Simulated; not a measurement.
# FeO3La, a composed functional: a self-consistent calculation at fixed positions

Program: an electronic-structure code (development build), plane waves with its own PAW datasets. The cell is strained, with displaced atoms. It was generated, and needn't be a real material.

## Input

Lengths are in Å, energies in eV and positions fractional. Keys for the starting density, mixing and convergence are left out.

```yaml
crystal:
  lattice:
    - [3.776777, 0.11922, -0.07192]
    - [0.11922, 4.043666, 0.089704]
    - [-0.07192, 0.089704, 3.942843]
  atoms:
    - { symbol: Fe, position: [0.521642, 0.497251, 0.504862], spin: 4.0 }
    - { symbol: O, position: [0.482354, 0.478864, 0.949102], spin: 0.0 }
    - { symbol: O, position: [0.95432, 0.474591, 0.509223], spin: 0.0 }
    - { symbol: O, position: [0.506684, 0.021808, 0.390409], spin: 0.0 }
    - { symbol: La, position: [0.082879, 0.974699, 0.00443], spin: 0.0 }
kpoints:
  mp_grid: { grid: [3, 3, 3], shift: [0, 0, 0] }
magnetization:
  spin_polarized: true
scf:
  occupations: { method: fermi_dirac }
hamiltonian:
  pseudopotentials: { kind: paw }
  xc:
    exchange: pbe
    correlation: pbe
    exx: { coeff: 0.142, omega: 0.135 }
basis:
  ecutwfc: 420
```

## Result

The hybrid ran on the mesh above. Its free energy and density were then corrected to a 5×5×5 mesh, by adding the change that a PBE run showed between the two meshes.

- Free energy: -12437.0361 eV per cell, -2487.4072 eV per atom (its zero depends on the PAW datasets)
- Valence electrons: 45
- k-points at the start of the run: 14
- Spin: collinear
- Total spin moment of the cell: about 3.9 μB

Electrons near each atom are the smooth valence density's integral over a sphere (radii in Å: Fe 1.40, O 0.95, La 1.40). The spheres may overlap, only waves up to 11 Å⁻¹ are summed, and the values aren't ionic charges. The spin moments are the program's own, from other spheres that don't overlap.

| Atom | Electrons | Spin moment, μB |
|---|---|---|
| Fe 1 | 17.14 | 2.78 |
| O 2 | 5.78 | 0.14 |
| O 3 | 5.83 | 0.10 |
| O 4 | 5.75 | 0.14 |
| La 5 | 8.21 | 0.00 |

Long-wave Fourier components of the smooth valence density, as the integral over the cell of the density times exp(-iG·r), in electrons:

| h k l | d, Å | Re | Im |
|---|---|---|---|
| 0 1 0 | 4.035 | -12.1 | -1.50 |
| 0 0 1 | 3.938 | -11.2 | -1.16 |
| 1 0 0 | 3.769 | -12.9 | 0.01 |
| 0 1 1 | 2.886 | 11.4 | -3.53 |
| 1 1 0 | 2.844 | 10.3 | -2.68 |
| 1 0 -1 | 2.778 | 8.80 | -6.26 |
| 0 1 -1 | 2.754 | 11.1 | 6.05 |
| 1 -1 0 | 2.673 | 8.74 | -4.65 |
| 1 0 1 | 2.671 | 8.58 | -3.61 |
| 1 1 1 | 2.309 | 2.36 | 5.71 |
| 1 1 -1 | 2.302 | 1.87 | -1.20 |
| 1 -1 -1 | 2.274 | 2.29 | -2.76 |
| 1 -1 1 | 2.153 | 1.55 | 4.09 |
| 0 2 0 | 2.017 | 18.6 | 1.65 |

This state isn't known to be the ground state. The atoms' spin moments are those before the correction to the finer mesh. A hybrid can settle in a wrong state on a partly filled d or f shell, so these values are doubtful.
